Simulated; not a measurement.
# Na2Sb2Cl6, PBE: a self-consistent calculation at fixed positions

Program: an electronic-structure code (development build), plane waves with its own PAW datasets. The cell is a known structure type with other elements put in, then strained and with its atoms displaced. It was generated, and needn't be a real material.

## Input

Lengths are in Å, energies in eV and positions fractional. Keys for the starting density, mixing and convergence are left out.

```yaml
crystal:
  lattice:
    - [3.088875, 5.619103, -0.174552]
    - [-3.231672, 5.701547, -0.007044]
    - [-0.120214, -3.878582, 6.435689]
  atoms:
    - { symbol: Na, position: [0.634154, 0.634936, 0.914967] }
    - { symbol: Na, position: [0.345386, 0.362177, 0.077819] }
    - { symbol: Sb, position: [0.812351, 0.809165, 0.488406] }
    - { symbol: Sb, position: [0.159782, 0.171541, 0.478048] }
    - { symbol: Cl, position: [0.767579, 0.053684, 0.267571] }
    - { symbol: Cl, position: [0.426786, 0.803187, 0.298576] }
    - { symbol: Cl, position: [0.027775, 0.44203, 0.273511] }
    - { symbol: Cl, position: [0.179019, 0.934688, 0.683442] }
    - { symbol: Cl, position: [0.539087, 0.198002, 0.690324] }
    - { symbol: Cl, position: [0.966114, 0.547995, 0.721129] }
kpoints:
  mp_grid: { grid: [4, 4, 3], shift: [0.0, 0.0, 0.0] }
magnetization:
  spin_polarized: false
scf:
  occupations: { method: fermi_dirac }
  lower_state_search: "off"
hamiltonian:
  pseudopotentials: { kind: paw }
  xc: pbe
basis:
  ecutwfc: 420
```

## Result

- Free energy: -22419.6047 eV per cell, -2241.9605 eV per atom (its zero depends on the PAW datasets)
- Energy extrapolated to zero smearing: -22419.5462 eV per cell
- Valence electrons: 90
- k-points at the start of the run: 26
- Spin: not polarised

Electrons near each atom are the smooth valence density's integral over a sphere (radii in Å: Na 1.40, Sb 1.40, Cl 1.28). The spheres may overlap, only waves up to 11 Å⁻¹ are summed, and the values aren't ionic charges.

| Atom | Electrons |
|---|---|
| Na 1 | 8.22 |
| Na 2 | 8.28 |
| Sb 3 | 13.57 |
| Sb 4 | 13.54 |
| Cl 5 | 6.33 |
| Cl 6 | 6.55 |
| Cl 7 | 6.43 |
| Cl 8 | 6.36 |
| Cl 9 | 6.47 |
| Cl 10 | 6.38 |

Long-wave Fourier components of the smooth valence density, as its integral over the cell times exp(-iG·r), in electrons:

| h k l | d, Å | Re | Im |
|---|---|---|---|
| 0 0 1 | 6.366 | -20.6 | -3.03 |
| 1 1 -1 | 5.474 | 8.87 | 0.49 |
| 0 1 0 | 5.398 | 3.63 | 0.57 |
| 1 0 0 | 5.157 | 5.21 | 0.03 |
| 1 0 -1 | 4.866 | -16.2 | 0.38 |
| 1 1 0 | 4.797 | -21.1 | -1.46 |
| 0 1 -1 | 4.753 | -16.4 | 0.81 |
| 1 1 -2 | 3.710 | -25.8 | 0.53 |
| 0 1 1 | 3.683 | -22.2 | -2.85 |
| 1 0 1 | 3.485 | -18.4 | -0.79 |
| 1 2 -1 | 3.276 | 21.4 | 1.89 |
| 1 0 -2 | 3.224 | 10.4 | -0.84 |
| 2 1 -1 | 3.200 | 22.1 | 1.97 |
| 0 0 2 | 3.183 | 5.62 | 1.50 |

This state isn't known to be the ground state.
